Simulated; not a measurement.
# V4Zr2, r2SCAN: a self-consistent calculation at fixed positions

Program: an electronic-structure code (development build), plane waves with its own PAW datasets. The cell is a crystal's, with a point defect. It was generated, and needn't be a real material.

## Input

Lengths are in Å, energies in eV and positions fractional. Keys for the starting density, mixing and convergence are left out.

```yaml
crystal:
  lattice:
    - [0.043982, 3.918603, 3.854621]
    - [3.775892, -0.021883, 3.920486]
    - [3.69386, 3.902436, 0.060149]
  atoms:
    - { symbol: V, position: [0.626293, 0.594662, 0.632677] }
    - { symbol: V, position: [0.105284, 0.657463, 0.599644] }
    - { symbol: Zr, position: [0.628384, 0.63584, 0.119117] }
    - { symbol: V, position: [0.593268, 0.145976, 0.653597] }
    - { symbol: V, position: [0.013397, 0.018477, 0.001658] }
    - { symbol: Zr, position: [0.258792, 0.255277, 0.246685] }
kpoints:
  mp_grid: { grid: [4, 4, 4], shift: [0.0, 0.0, 0.5] }
magnetization:
  spin_polarized: false
scf:
  occupations: { method: methfessel_paxton, width: 0.2061 }
  lower_state_search: "off"
hamiltonian:
  pseudopotentials: { kind: paw }
  xc: r2scan
basis:
  ecutwfc: 500
```

## Result

- Free energy: -20055.4456 eV per cell, -3342.5743 eV per atom (its zero depends on the PAW datasets)
- Energy extrapolated to zero smearing: -20055.4425 eV per cell
- Valence electrons: 76
- k-points at the start of the run: 32
- Spin: not polarised

Electrons near each atom are the smooth valence density's integral over a sphere (radii in Å: V 1.40, Zr 1.40). The spheres may overlap, only waves up to 11 Å⁻¹ are summed, and the values aren't ionic charges.

| Atom | Electrons |
|---|---|
| V 1 | 12.19 |
| V 2 | 12.18 |
| Zr 3 | 10.37 |
| V 4 | 12.19 |
| V 5 | 11.71 |
| Zr 6 | 9.89 |

Long-wave Fourier components of the smooth valence density, as its integral over the cell times exp(-iG·r), in electrons:

| h k l | d, Å | Re | Im |
|---|---|---|---|
| 0 1 0 | 4.487 | -3.58 | 3.03 |
| 1 1 1 | 4.452 | -4.17 | -5.58 |
| 1 0 0 | 4.382 | -3.70 | 3.59 |
| 0 0 1 | 4.356 | -4.61 | 8.12 |
| 1 0 1 | 3.921 | -1.16 | -3.17 |
| 1 1 0 | 3.856 | 3.26 | 1.00 |
| 0 1 1 | 3.711 | 6.28 | -3.66 |
| 0 1 -1 | 2.751 | 14.6 | -1.80 |
| 2 1 1 | 2.748 | 10.3 | -5.15 |
| 1 2 1 | 2.720 | 10.5 | -5.15 |
| 1 -1 0 | 2.709 | 11.0 | -6.11 |
| 1 1 2 | 2.682 | 14.4 | -2.86 |
| 1 0 -1 | 2.631 | 14.3 | 2.69 |
| 1 -1 1 | 2.364 | 18.4 | -7.04 |

This state isn't known to be the ground state.
